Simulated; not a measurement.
# HoCl3O4Bi2N2, r2SCAN: a self-consistent calculation at fixed positions

Program: an electronic-structure code (development build), plane waves with its own PAW datasets. The cell is a stack of two films. It was generated, and needn't be a real material.

## Input

Lengths are in Å, energies in eV and positions fractional. Keys for the starting density, mixing and convergence are left out.

```yaml
crystal:
  lattice:
    - [3.703123, 0.078771, 0.018257]
    - [0.078771, 3.891802, 0.03334]
    - [0.080988, 0.147897, 16.235961]
  atoms:
    - { symbol: Ho, position: [0.128915, 0.697599, 0.314859] }
    - { symbol: Cl, position: [0.133111, 0.725024, 0.064509] }
    - { symbol: O, position: [0.667936, 0.738153, 0.2433] }
    - { symbol: O, position: [0.133438, 0.227502, 0.236134] }
    - { symbol: O, position: [0.674119, 0.716962, 0.396546] }
    - { symbol: O, position: [0.141868, 0.203427, 0.390188] }
    - { symbol: Bi, position: [0.626906, 0.245368, 0.15965] }
    - { symbol: Bi, position: [0.636495, 0.197645, 0.461128] }
    - { symbol: "N", position: [0.13997, 0.697573, 0.711732] }
    - { symbol: "N", position: [0.133756, 0.715843, 0.933406] }
    - { symbol: Cl, position: [0.673684, 0.199783, 0.587096] }
    - { symbol: Cl, position: [0.691245, 0.213662, 0.820578] }
kpoints:
  mp_grid: { grid: [5, 5, 2], shift: [0.0, 0.5, 0.0] }
magnetization:
  spin_polarized: false
scf:
  occupations: { method: fermi_dirac, width: 0.0607 }
  lower_state_search: standard
hamiltonian:
  pseudopotentials: { kind: paw }
  xc: r2scan
basis:
  ecutwfc: 500
```

## Result

- Free energy: -42431.8805 eV per cell, -3535.9900 eV per atom (its zero depends on the PAW datasets)
- Energy extrapolated to zero smearing: -42431.7215 eV per cell
- Valence electrons: 106
- k-points at the start of the run: 26
- Spin: not polarised

Electrons near each atom are the smooth valence density's integral over a sphere (radii in Å: Ho 1.40, Cl 1.28, O 0.95, Bi 1.40, N 1.02). The spheres may overlap, only waves up to 11 Å⁻¹ are summed, and the values aren't ionic charges.

| Atom | Electrons |
|---|---|
| Ho 1 | 19.24 |
| Cl 2 | 6.16 |
| O 3 | 5.75 |
| O 4 | 5.74 |
| O 5 | 5.77 |
| O 6 | 5.76 |
| Bi 7 | 12.64 |
| Bi 8 | 13.27 |
| N 9 | 4.00 |
| N 10 | 4.06 |
| Cl 11 | 6.49 |
| Cl 12 | 5.83 |

Long-wave Fourier components of the smooth valence density, as its integral over the cell times exp(-iG·r), in electrons:

| h k l | d, Å | Re | Im |
|---|---|---|---|
| 0 0 1 | 16.234 | -16.2 | -40.0 |
| 0 0 2 | 8.117 | -13.9 | 14.3 |
| 0 0 3 | 5.411 | 0.04 | -2.60 |
| 0 0 4 | 4.058 | -3.29 | 1.23 |
| 0 1 0 | 3.889 | -1.16 | -1.10 |
| 0 1 1 | 3.797 | 3.23 | 9.17 |
| 0 1 -1 | 3.767 | -9.09 | 2.31 |
| 1 0 0 | 3.701 | 3.63 | 3.19 |
| 1 0 1 | 3.615 | -1.79 | -10.4 |
| 1 0 -1 | 3.601 | 8.14 | -1.33 |
| 0 1 2 | 3.531 | -7.78 | -12.5 |
| 0 1 -2 | 3.484 | 18.7 | -8.35 |
| 1 0 2 | 3.379 | -0.46 | 18.2 |
| 1 0 -2 | 3.355 | -17.1 | -1.57 |

This state isn't known to be the ground state.
